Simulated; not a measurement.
# Co2S2O4Cl6, a composed functional: a self-consistent calculation at fixed positions

Program: an electronic-structure code (development build), plane waves with its own PAW datasets. The cell is a known structure type with other elements put in, at an estimated volume. It was generated, and needn't be a real material.

## Input

Lengths are in Å, energies in eV and positions fractional. Keys for the starting density, mixing and convergence are left out.

```yaml
crystal:
  lattice:
    - [6.14777257, 0.0, 0.0]
    - [-2.4079234, 6.89484356, 0.0]
    - [-2.22050056, -1.37815244, 7.31219329]
  atoms:
    - { symbol: Co, position: [0.29391, 0.80173, 0.15625] }
    - { symbol: Co, position: [0.70609, 0.19827, 0.84375] }
    - { symbol: S, position: [0.38633, 0.75372, 0.77283] }
    - { symbol: S, position: [0.61367, 0.24628, 0.22717] }
    - { symbol: O, position: [0.382, 0.7677, 0.9637] }
    - { symbol: O, position: [0.618, 0.2323, 0.0363] }
    - { symbol: O, position: [0.5814, 0.9379, 0.7692] }
    - { symbol: O, position: [0.4186, 0.0621, 0.2308] }
    - { symbol: Cl, position: [0.46215, 0.67201, 0.35508] }
    - { symbol: Cl, position: [0.53785, 0.32799, 0.64492] }
    - { symbol: Cl, position: [0.91884, 0.71687, 0.08914] }
    - { symbol: Cl, position: [0.08116, 0.28313, 0.91086] }
    - { symbol: Cl, position: [0.07711, 0.79712, 0.63785] }
    - { symbol: Cl, position: [0.92289, 0.20288, 0.36215] }
kpoints:
  mp_grid: { grid: [4, 3, 3], shift: [0.0, 0.5, 0.5] }
magnetization:
  spin_polarized: false
scf:
  occupations: { method: fermi_dirac }
  lower_state_search: "off"
hamiltonian:
  pseudopotentials: { kind: paw }
  xc:
    exchange: { pbe: { weight: 1.0, kappa: 1.227, mu: 0.2754 } }
    correlation: pbesol
basis:
  ecutwfc: 420
```

## Result

- Free energy: -21032.5408 eV per cell, -1502.3243 eV per atom (its zero depends on the PAW datasets)
- Energy extrapolated to zero smearing: -21032.2633 eV per cell
- Valence electrons: 112
- k-points at the start of the run: 19
- Spin: not polarised

Electrons near each atom are the smooth valence density's integral over a sphere (radii in Å: Co 1.39, S 1.32, O 0.95, Cl 1.28). The spheres may overlap, only waves up to 11 Å⁻¹ are summed, and the values aren't ionic charges.

| Atom | Electrons |
|---|---|
| Co 1 | 17.73 |
| Co 2 | 17.73 |
| S 3 | 7.65 |
| S 4 | 7.65 |
| O 5 | 6.00 |
| O 6 | 6.00 |
| O 7 | 5.98 |
| O 8 | 5.98 |
| Cl 9 | 6.25 |
| Cl 10 | 6.25 |
| Cl 11 | 6.26 |
| Cl 12 | 6.26 |
| Cl 13 | 6.30 |
| Cl 14 | 6.30 |

Long-wave Fourier components of the smooth valence density, as its integral over the cell times exp(-iG·r), in electrons:

| h k l | d, Å | Re | Im |
|---|---|---|---|
| 0 0 1 | 7.312 | 26.4 | 0.00 |
| 0 1 0 | 6.776 | 17.2 | 0.00 |
| 0 1 -1 | 5.504 | -7.34 | 0.00 |
| 1 0 0 | 5.480 | -23.5 | 0.00 |
| 1 -1 0 | 5.321 | -46.7 | 0.00 |
| 1 0 -1 | 5.303 | 11.6 | 0.00 |
| 1 -1 -1 | 4.711 | -16.9 | 0.00 |
| 0 1 1 | 4.566 | 20.8 | 0.00 |
| 1 -1 1 | 3.985 | -28.1 | 0.00 |
| 1 0 1 | 3.822 | -23.1 | 0.00 |
| 1 1 -1 | 3.790 | 18.7 | 0.00 |
| 0 0 2 | 3.656 | -17.0 | 0.00 |
| 1 1 0 | 3.655 | 28.6 | 0.00 |
| 1 0 -2 | 3.646 | 32.7 | 0.00 |

This state isn't known to be the ground state.
